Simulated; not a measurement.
# Bi2Sn2Sr2, PBE: a self-consistent calculation at fixed positions

Program: an electronic-structure code (development build), plane waves with its own PAW datasets. The cell is a known structure type with other elements put in, then strained and with its atoms displaced. It was generated, and needn't be a real material.

## Input

Lengths are in Å, energies in eV and positions fractional. Keys for the starting density, mixing and convergence are left out.

```yaml
crystal:
  lattice:
    - [2.402214, 4.208235, 0.061241]
    - [-2.424335, 4.221006, 0.094644]
    - [-0.063177, 0.17022, 9.113387]
  atoms:
    - { symbol: Bi, position: [0.335614, 0.318239, 0.75093] }
    - { symbol: Bi, position: [0.687883, 0.664133, 0.233062] }
    - { symbol: Sn, position: [0.993486, 0.994636, 0.007622] }
    - { symbol: Sn, position: [0.005702, 0.99901, 0.500175] }
    - { symbol: Sr, position: [0.33114, 0.332222, 0.244033] }
    - { symbol: Sr, position: [0.64637, 0.672235, 0.745121] }
kpoints:
  mp_grid: { grid: [4, 4, 2], shift: [0.5, 0.5, 0.5] }
magnetization:
  spin_polarized: false
scf:
  occupations: { method: gaussian, width: 0.1279 }
  lower_state_search: "off"
hamiltonian:
  pseudopotentials: { kind: paw }
  xc: pbe
basis:
  ecutwfc: 420
```

## Result

- Free energy: -43928.2236 eV per cell, -7321.3706 eV per atom (its zero depends on the PAW datasets)
- Energy extrapolated to zero smearing: -43928.2131 eV per cell
- Valence electrons: 78
- k-points at the start of the run: 16
- Spin: not polarised

Electrons near each atom are the smooth valence density's integral over a sphere (radii in Å: Bi 1.40, Sn 1.40, Sr 1.40). The spheres may overlap, only waves up to 11 Å⁻¹ are summed, and the values aren't ionic charges.

| Atom | Electrons |
|---|---|
| Bi 1 | 13.07 |
| Bi 2 | 13.07 |
| Sn 3 | 12.11 |
| Sn 4 | 12.09 |
| Sr 5 | 8.31 |
| Sr 6 | 8.30 |

Long-wave Fourier components of the smooth valence density, as its integral over the cell times exp(-iG·r), in electrons:

| h k l | d, Å | Re | Im |
|---|---|---|---|
| 0 0 1 | 9.108 | 1.59 | -0.52 |
| 0 0 2 | 4.554 | -14.1 | -4.19 |
| 1 1 0 | 4.212 | 2.27 | 0.35 |
| 0 1 0 | 4.197 | 4.65 | -0.05 |
| 1 0 0 | 4.179 | 4.18 | 0.23 |
| 1 1 1 | 3.878 | -6.37 | 0.99 |
| 0 1 1 | 3.856 | 6.55 | 1.40 |
| 1 0 1 | 3.808 | 7.35 | -1.17 |
| 1 0 -1 | 3.789 | -8.19 | 3.79 |
| 1 1 -1 | 3.770 | 4.86 | 0.17 |
| 0 1 -1 | 3.768 | -7.68 | 0.11 |
| 1 1 2 | 3.151 | 29.6 | 0.80 |
| 0 1 2 | 3.134 | 30.6 | 1.21 |
| 1 0 2 | 3.089 | 30.6 | 0.19 |

This state isn't known to be the ground state.
